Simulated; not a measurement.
# NiF6Pd, PBE +U: a self-consistent calculation at fixed positions

Program: an electronic-structure code (development build), plane waves with its own PAW datasets. The cell is a crystal's, with a point defect. It was generated, and needn't be a real material.

## Input

Lengths are in Å, energies in eV and positions fractional. Keys for the starting density, mixing and convergence are left out.

```yaml
crystal:
  lattice:
    - [4.911077, 0.275183, -0.089451]
    - [-2.217223, 4.092247, -0.084565]
    - [-2.458838, 1.134268, 4.637222]
  atoms:
    - { symbol: Ni, position: [0.501269, 0.50086, 0.507386] }
    - { symbol: F, position: [0.244676, 0.124569, 0.744432] }
    - { symbol: F, position: [0.890331, 0.368911, 0.771461] }
    - { symbol: F, position: [0.62863, 0.757385, 0.748921] }
    - { symbol: F, position: [0.738182, 0.862754, 0.253321] }
    - { symbol: F, position: [0.124803, 0.635792, 0.249005] }
    - { symbol: F, position: [0.37512, 0.24388, 0.254543] }
    - { symbol: Pd, position: [0.012532, 0.009278, 0.99393] }
kpoints:
  mp_grid: { grid: [4, 5, 4], shift: [0.0, 0.0, 0.5] }
magnetization:
  spin_polarized: true
scf:
  occupations: { method: fermi_dirac }
hamiltonian:
  pseudopotentials: { kind: paw }
  xc: pbe
  hubbard:
    projectors: all-electron-ortho-atomic
    sites:
      - { species: Ni, l: d, u_eff: 3.66 }
      - { species: Pd, l: d, u_eff: 3.34 }
total_charge: -1
basis:
  ecutwfc: 420
```

## Result

- Free energy: -17648.5512 eV per cell, -2206.0689 eV per atom (its zero depends on the PAW datasets)
- Energy extrapolated to zero smearing: -17648.5508 eV per cell
- Valence electrons: 79
- k-points at the start of the run: 40
- Spin: collinear
- Total spin moment of the cell: about -1.0 μB

Electrons near each atom are the smooth valence density's integral over a sphere (radii in Å: Ni 1.38, F 0.96, Pd 1.40). The spheres may overlap, only waves up to 11 Å⁻¹ are summed, and the values aren't ionic charges. The spin moments are the program's own, from other spheres that don't overlap.

| Atom | Electrons | Spin moment, μB |
|---|---|---|
| Ni 1 | 18.25 | -1.57 |
| F 2 | 6.77 | 0.08 |
| F 3 | 6.84 | -0.03 |
| F 4 | 6.82 | 0.01 |
| F 5 | 6.73 | 0.05 |
| F 6 | 6.81 | -0.03 |
| F 7 | 6.81 | 0.01 |
| Pd 8 | 18.45 | 0.48 |

Long-wave Fourier components of the smooth valence density, as its integral over the cell times exp(-iG·r), in electrons:

| h k l | d, Å | Re | Im |
|---|---|---|---|
| 0 0 1 | 4.628 | -0.74 | 1.16 |
| 1 0 0 | 4.162 | -1.08 | -1.29 |
| 0 1 0 | 4.090 | -0.54 | -0.23 |
| 1 -1 -1 | 3.873 | -1.08 | -1.44 |
| 1 0 -1 | 3.846 | 33.2 | -1.41 |
| 0 1 1 | 3.508 | 31.7 | -1.07 |
| 1 -1 0 | 3.492 | 31.7 | 0.16 |
| 0 1 -1 | 2.755 | 17.8 | -1.10 |
| 1 0 1 | 2.661 | 19.8 | 0.37 |
| 1 -1 -2 | 2.629 | 18.6 | 1.01 |
| 1 1 0 | 2.556 | 7.54 | -2.11 |
| 2 -1 -1 | 2.443 | 8.70 | -1.16 |
| 1 0 -2 | 2.419 | -1.55 | -2.87 |
| 1 -2 -1 | 2.323 | 7.81 | 0.19 |

This state isn't known to be the ground state.
